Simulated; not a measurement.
# P4F8, PBEsol: a self-consistent calculation at fixed positions

Program: an electronic-structure code (development build), plane waves with its own PAW datasets. The cell is a slab in vacuum. It was generated, and needn't be a real material.

## Input

Lengths are in Å, energies in eV and positions fractional. Keys for the starting density, mixing and convergence are left out.

```yaml
crystal:
  lattice:
    - [9.47997, 0.0, 0.0]
    - [0.043141, -5.056339, 0.0]
    - [0.0, 0.0, 14.013339]
  atoms:
    - { symbol: P, position: [0.321039, 0.000687, 0.247284] }
    - { symbol: P, position: [0.732652, 0.018635, 0.114035] }
    - { symbol: P, position: [0.009674, 0.464987, 0.18338] }
    - { symbol: P, position: [0.402712, 0.510367, 0.03727] }
    - { symbol: F, position: [0.160768, 0.113285, 0.209992] }
    - { symbol: F, position: [0.677516, 0.904722, 0.221484] }
    - { symbol: F, position: [0.074224, 0.434788, 0.056284] }
    - { symbol: F, position: [0.573467, 0.607656, 0.091471] }
    - { symbol: F, position: [0.395199, 0.242557, 0.150681] }
    - { symbol: F, position: [0.879273, 0.749373, 0.103029] }
    - { symbol: F, position: [0.863812, 0.264301, 0.169335] }
    - { symbol: F, position: [0.342926, 0.771965, 0.136107] }
kpoints:
  mp_grid: { grid: [2, 4, 1], shift: [0.5, 0.0, 0.0] }
magnetization:
  spin_polarized: false
scf:
  occupations: { method: fermi_dirac }
  lower_state_search: "off"
hamiltonian:
  pseudopotentials: { kind: paw }
  xc: pbesol
basis:
  ecutwfc: 420
```

## Result

- Free energy: -9353.5526 eV per cell, -779.4627 eV per atom (its zero depends on the PAW datasets)
- Energy extrapolated to zero smearing: -9353.3804 eV per cell
- Valence electrons: 76
- k-points at the start of the run: 4
- Spin: not polarised

Electrons near each atom are the smooth valence density's integral over a sphere (radii in Å: P 1.39, F 0.96). The spheres may overlap, only waves up to 11 Å⁻¹ are summed, and the values aren't ionic charges.

| Atom | Electrons |
|---|---|
| P 1 | 4.91 |
| P 2 | 4.88 |
| P 3 | 4.70 |
| P 4 | 4.27 |
| F 5 | 6.71 |
| F 6 | 6.69 |
| F 7 | 6.60 |
| F 8 | 6.63 |
| F 9 | 6.63 |
| F 10 | 6.62 |
| F 11 | 6.75 |
| F 12 | 6.66 |

Long-wave Fourier components of the smooth valence density, as its integral over the cell times exp(-iG·r), in electrons:

| h k l | d, Å | Re | Im |
|---|---|---|---|
| 0 0 1 | 14.013 | 43.0 | -53.9 |
| 1 0 0 | 9.480 | -0.77 | -2.19 |
| 1 0 1 | 7.852 | -1.75 | 0.12 |
| 1 0 -1 | 7.852 | 0.70 | -0.25 |
| 0 0 2 | 7.007 | -11.5 | -49.9 |
| 1 0 2 | 5.635 | 1.16 | 1.29 |
| 1 0 -2 | 5.635 | -2.15 | 0.62 |
| 0 1 0 | 5.056 | -0.18 | 0.15 |
| 0 1 1 | 4.756 | -11.0 | -4.33 |
| 0 1 -1 | 4.756 | -6.95 | 9.78 |
| 2 0 0 | 4.740 | -1.14 | 7.77 |
| 0 0 3 | 4.671 | -27.4 | -13.1 |
| 2 0 1 | 4.490 | 10.3 | 11.0 |
| 2 0 -1 | 4.490 | -1.15 | 1.13 |

This state isn't known to be the ground state.
